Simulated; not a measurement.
# N12Ba2, r2SCAN: a self-consistent calculation at fixed positions

Program: an electronic-structure code (development build), plane waves with its own PAW datasets. The cell is disordered. It was generated, and needn't be a real material.

## Input

Lengths are in Å, energies in eV and positions fractional. Keys for the starting density, mixing and convergence are left out.

```yaml
crystal:
  lattice:
    - [6.631455, 0.323086, 0.307139]
    - [-0.437504, 5.693701, 0.911677]
    - [-0.987211, 0.20507, 6.358354]
  atoms:
    - { symbol: "N", position: [0.234303, 0.618807, 0.979921] }
    - { symbol: "N", position: [0.443982, 0.33743, 0.96946] }
    - { symbol: "N", position: [0.074057, 0.963802, 0.679594] }
    - { symbol: "N", position: [0.993235, 0.15263, 0.920809] }
    - { symbol: "N", position: [0.581305, 0.704535, 0.415187] }
    - { symbol: "N", position: [0.31708, 0.8732, 0.258282] }
    - { symbol: "N", position: [0.140754, 0.176032, 0.203669] }
    - { symbol: "N", position: [0.43895, 0.774352, 0.665696] }
    - { symbol: "N", position: [0.817165, 0.946192, 0.439447] }
    - { symbol: "N", position: [0.783888, 0.17806, 0.13417] }
    - { symbol: "N", position: [0.376218, 0.411301, 0.250261] }
    - { symbol: "N", position: [0.361816, 0.951074, 0.9199] }
    - { symbol: Ba, position: [0.081529, 0.491683, 0.548058] }
    - { symbol: Ba, position: [0.777613, 0.704472, 0.996586] }
kpoints:
  mp_grid: { grid: [3, 3, 3], shift: [0.0, 0.0, 0.0] }
magnetization:
  spin_polarized: false
scf:
  occupations: { method: fermi_dirac }
  lower_state_search: "off"
hamiltonian:
  pseudopotentials: { kind: paw }
  xc: r2scan
basis:
  ecutwfc: 500
```

## Result

- Free energy: -16505.0117 eV per cell, -1178.9294 eV per atom (its zero depends on the PAW datasets)
- Energy extrapolated to zero smearing: -16504.8736 eV per cell
- Valence electrons: 80
- k-points at the start of the run: 14
- Spin: not polarised

Electrons near each atom are the smooth valence density's integral over a sphere (radii in Å: N 1.02, Ba 1.40). The spheres may overlap, only waves up to 11 Å⁻¹ are summed, and the values aren't ionic charges.

| Atom | Electrons |
|---|---|
| N 1 | 4.21 |
| N 2 | 4.15 |
| N 3 | 4.21 |
| N 4 | 4.27 |
| N 5 | 4.20 |
| N 6 | 4.15 |
| N 7 | 4.16 |
| N 8 | 4.20 |
| N 9 | 4.20 |
| N 10 | 4.20 |
| N 11 | 4.20 |
| N 12 | 4.14 |
| Ba 13 | 7.30 |
| Ba 14 | 7.30 |

Long-wave Fourier components of the smooth valence density, as its integral over the cell times exp(-iG·r), in electrons:

| h k l | d, Å | Re | Im |
|---|---|---|---|
| 1 0 0 | 6.609 | 2.13 | -9.45 |
| 0 0 1 | 6.275 | 8.91 | -4.53 |
| 0 1 0 | 5.668 | 3.70 | 7.19 |
| 1 0 -1 | 4.807 | -4.69 | -5.35 |
| 0 1 1 | 4.693 | -4.97 | -6.24 |
| 1 0 1 | 4.332 | -0.68 | 2.85 |
| 1 1 0 | 4.304 | 2.81 | -5.14 |
| 1 -1 0 | 4.301 | 6.77 | 11.5 |
| 1 -1 -1 | 3.974 | -0.84 | -2.89 |
| 0 1 -1 | 3.845 | 6.34 | -8.79 |
| 1 1 1 | 3.694 | 5.80 | 0.33 |
| 1 1 -1 | 3.420 | 0.75 | -0.18 |
| 2 0 0 | 3.305 | -1.37 | 6.19 |
| 1 -1 1 | 3.235 | 2.90 | -9.42 |

This state isn't known to be the ground state.
